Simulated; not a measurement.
# O6ReSeSrBa, PBE: a self-consistent calculation at fixed positions

Program: an electronic-structure code (development build), plane waves with its own PAW datasets. The cell is a crystal's, with a point defect. It was generated, and needn't be a real material.

## Input

Lengths are in Å, energies in eV and positions fractional. Keys for the starting density, mixing and convergence are left out.

```yaml
crystal:
  lattice:
    - [-0.001398, 4.16462, 4.145442]
    - [4.203436, 0.010239, 4.133806]
    - [4.223073, 4.172622, -0.009399]
  atoms:
    - { symbol: O, position: [0.719906, 0.286736, 0.243525] }
    - { symbol: O, position: [0.225458, 0.744813, 0.223207] }
    - { symbol: O, position: [0.266159, 0.704272, 0.755523] }
    - { symbol: O, position: [0.754242, 0.291326, 0.668649] }
    - { symbol: O, position: [0.260572, 0.212403, 0.748934] }
    - { symbol: O, position: [0.74911, 0.763342, 0.252908] }
    - { symbol: Re, position: [0.987875, 0.043988, 0.024336] }
    - { symbol: Se, position: [0.529098, 0.445544, 0.498201] }
    - { symbol: Sr, position: [0.217064, 0.226522, 0.25765] }
    - { symbol: Ba, position: [0.835415, 0.74533, 0.694559] }
kpoints:
  mp_grid: { grid: [4, 4, 4], shift: [0.0, 0.0, 0.0] }
magnetization:
  spin_polarized: false
scf:
  occupations: { method: cold, width: 0.2939 }
  lower_state_search: "off"
hamiltonian:
  pseudopotentials: { kind: paw }
  xc: pbe
basis:
  ecutwfc: 420
```

## Result

- Free energy: -29233.8695 eV per cell, -2923.3870 eV per atom (its zero depends on the PAW datasets)
- Energy extrapolated to zero smearing: -29233.8263 eV per cell
- Valence electrons: 87
- k-points at the start of the run: 36
- Spin: not polarised

Electrons near each atom are the smooth valence density's integral over a sphere (radii in Å: O 0.95, Re 1.40, Se 1.40, Sr 1.40, Ba 1.40). The spheres may overlap, only waves up to 11 Å⁻¹ are summed, and the values aren't ionic charges.

| Atom | Electrons |
|---|---|
| O 1 | 5.82 |
| O 2 | 5.67 |
| O 3 | 5.55 |
| O 4 | 5.79 |
| O 5 | 5.72 |
| O 6 | 5.56 |
| Re 7 | 14.06 |
| Se 8 | 16.16 |
| Sr 9 | 7.99 |
| Ba 10 | 7.42 |

Long-wave Fourier components of the smooth valence density, as its integral over the cell times exp(-iG·r), in electrons:

| h k l | d, Å | Re | Im |
|---|---|---|---|
| 0 0 1 | 4.833 | -5.88 | -3.53 |
| 1 0 0 | 4.821 | 2.10 | 1.70 |
| 1 1 1 | 4.819 | -4.12 | -5.38 |
| 0 1 0 | 4.803 | -3.25 | -7.50 |
| 0 1 1 | 4.214 | 20.2 | -0.07 |
| 1 0 1 | 4.163 | 22.5 | -6.91 |
| 1 1 0 | 4.144 | 22.1 | 0.13 |
| 1 1 2 | 2.968 | 17.7 | -5.78 |
| 1 0 -1 | 2.962 | 15.2 | -4.10 |
| 1 -1 0 | 2.955 | 15.8 | -6.45 |
| 1 2 1 | 2.947 | 14.6 | 1.68 |
| 2 1 1 | 2.938 | 16.2 | -4.23 |
| 0 1 -1 | 2.936 | 17.6 | 5.45 |
| 0 1 2 | 2.541 | -3.36 | -6.11 |

This state isn't known to be the ground state.
